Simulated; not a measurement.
# Rb3SiGa2Mn3, PBE: a self-consistent calculation at fixed positions

Program: an electronic-structure code (development build), plane waves with its own PAW datasets. The cell is a known structure type with other elements put in, then strained and with its atoms displaced. It was generated, and needn't be a real material.

## Input

Lengths are in Å, energies in eV and positions fractional. Keys for the starting density, mixing and convergence are left out.

```yaml
crystal:
  lattice:
    - [3.728702, 6.404383, 0.143292]
    - [-3.634404, 6.34994, 0.208617]
    - [-0.039866, 0.123991, 4.36983]
  atoms:
    - { symbol: Rb, position: [0.564009, 0.431918, 0.537641] }
    - { symbol: Rb, position: [0.430525, 0.994679, 0.499782] }
    - { symbol: Rb, position: [0.9887, 0.570652, 0.513125] }
    - { symbol: Si, position: [0.995292, 0.002112, 0.484832] }
    - { symbol: Ga, position: [0.324303, 0.331098, 0.975857] }
    - { symbol: Ga, position: [0.664011, 0.668717, 0.023141] }
    - { symbol: Mn, position: [0.244446, 0.752636, 0.019661] }
    - { symbol: Mn, position: [0.738564, 0.000319, 0.987187] }
    - { symbol: Mn, position: [0.982591, 0.265457, 0.000374] }
kpoints:
  mp_grid: { grid: [3, 3, 4], shift: [0.0, 0.5, 0.5] }
magnetization:
  spin_polarized: false
scf:
  occupations: { method: fermi_dirac }
  lower_state_search: "off"
hamiltonian:
  pseudopotentials: { kind: paw }
  xc: pbe
basis:
  ecutwfc: 420
```

## Result

- Free energy: -29687.9236 eV per cell, -3298.6582 eV per atom (its zero depends on the PAW datasets)
- Energy extrapolated to zero smearing: -29687.5174 eV per cell
- Valence electrons: 102
- k-points at the start of the run: 18
- Spin: not polarised

Electrons near each atom are the smooth valence density's integral over a sphere (radii in Å: Rb 1.40, Si 1.40, Ga 1.40, Mn 1.40). The spheres may overlap, only waves up to 11 Å⁻¹ are summed, and the values aren't ionic charges.

| Atom | Electrons |
|---|---|
| Rb 1 | 7.59 |
| Rb 2 | 7.60 |
| Rb 3 | 7.60 |
| Si 4 | 2.99 |
| Ga 5 | 11.95 |
| Ga 6 | 12.00 |
| Mn 7 | 14.02 |
| Mn 8 | 14.04 |
| Mn 9 | 14.07 |

Long-wave Fourier components of the smooth valence density, as its integral over the cell times exp(-iG·r), in electrons:

| h k l | d, Å | Re | Im |
|---|---|---|---|
| 1 0 0 | 6.417 | -1.28 | 1.44 |
| 1 1 0 | 6.369 | -2.53 | -0.66 |
| 0 1 0 | 6.331 | -1.82 | 0.34 |
| 0 0 1 | 4.364 | 38.6 | 1.14 |
| 2 1 0 | 3.703 | 5.53 | -15.6 |
| 1 1 1 | 3.698 | -0.77 | -0.95 |
| 1 -1 0 | 3.681 | 1.02 | 14.6 |
| 0 1 1 | 3.669 | 7.51 | -1.08 |
| 1 2 0 | 3.654 | 3.56 | 16.3 |
| 1 0 1 | 3.629 | 3.63 | -0.18 |
| 1 0 -1 | 3.589 | 4.09 | 1.69 |
| 0 1 -1 | 3.522 | -1.09 | 0.38 |
| 1 1 -1 | 3.509 | 6.45 | 1.01 |
| 2 0 0 | 3.209 | -9.18 | 0.21 |

This state isn't known to be the ground state.
